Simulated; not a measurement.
# Pt2O2S2La2, HSE06: a self-consistent calculation at fixed positions

Program: an electronic-structure code (development build), plane waves with its own PAW datasets. The cell is a known structure type with other elements put in, at an estimated volume, with no exact symmetry. It was generated, and needn't be a real material.

## Input

Lengths are in Å, energies in eV and positions fractional. Keys for the starting density, mixing and convergence are left out.

```yaml
crystal:
  lattice:
    - [3.96951895, -0.00039731, 0.00531437]
    - [-0.00039731, 4.02233954, -0.02628836]
    - [0.0118603, -0.05867148, 8.57467744]
  atoms:
    - { symbol: Pt, position: [0.748032, 0.245261, 0.501658] }
    - { symbol: Pt, position: [0.230333, 0.761237, 0.501146] }
    - { symbol: O, position: [0.754336, 0.244084, 0.003562] }
    - { symbol: O, position: [0.250122, 0.753548, 0.001613] }
    - { symbol: S, position: [0.249885, 0.2455, 0.692928] }
    - { symbol: S, position: [0.743466, 0.741648, 0.308068] }
    - { symbol: La, position: [0.257146, 0.251896, 0.130405] }
    - { symbol: La, position: [0.755314, 0.747327, 0.864776] }
kpoints:
  mp_grid: { grid: [3, 3, 1], shift: [0, 0, 0] }
magnetization:
  spin_polarized: false
scf:
  occupations: { method: gaussian, width: 0.0255 }
hamiltonian:
  pseudopotentials: { kind: paw }
  xc: hse06
basis:
  ecutwfc: 420
```

## Result

The hybrid ran on the mesh above. Its free energy and density were then corrected to a 5×5×2 mesh, by adding the change that a PBE run showed between the two meshes.

- Free energy: -40508.1538 eV per cell, -5063.5192 eV per atom (its zero depends on the PAW datasets)
- Valence electrons: 82
- k-points at the start of the run: 5
- Spin: not polarised

Electrons near each atom are the smooth valence density's integral over a sphere (radii in Å: Pt 1.40, O 0.95, S 1.32, La 1.40). The spheres may overlap, only waves up to 11 Å⁻¹ are summed, and the values aren't ionic charges.

| Atom | Electrons |
|---|---|
| Pt 1 | 16.95 |
| Pt 2 | 16.96 |
| O 3 | 5.83 |
| O 4 | 5.83 |
| S 5 | 5.38 |
| S 6 | 5.36 |
| La 7 | 8.38 |
| La 8 | 8.32 |

Long-wave Fourier components of the smooth valence density, as its integral over the cell times exp(-iG·r), in electrons:

| h k l | d, Å | Re | Im |
|---|---|---|---|
| 0 0 1 | 8.574 | -13.0 | 0.30 |
| 0 0 2 | 4.287 | 31.2 | -0.86 |
| 0 1 0 | 4.022 | 1.40 | -0.04 |
| 1 0 0 | 3.970 | 1.41 | 0.09 |
| 0 1 -1 | 3.660 | 0.50 | -0.37 |
| 0 1 1 | 3.623 | -2.57 | 0.12 |
| 1 0 1 | 3.606 | -2.73 | 0.20 |
| 1 0 -1 | 3.599 | 0.19 | -0.70 |
| 0 1 -2 | 2.953 | 12.6 | -0.07 |
| 1 0 2 | 2.917 | -9.22 | 0.07 |
| 0 1 2 | 2.914 | -9.55 | -0.37 |
| 1 0 -2 | 2.909 | 11.9 | -0.32 |
| 0 0 3 | 2.858 | -13.6 | -0.20 |
| 1 -1 0 | 2.825 | -17.3 | -2.02 |

This state isn't known to be the ground state.
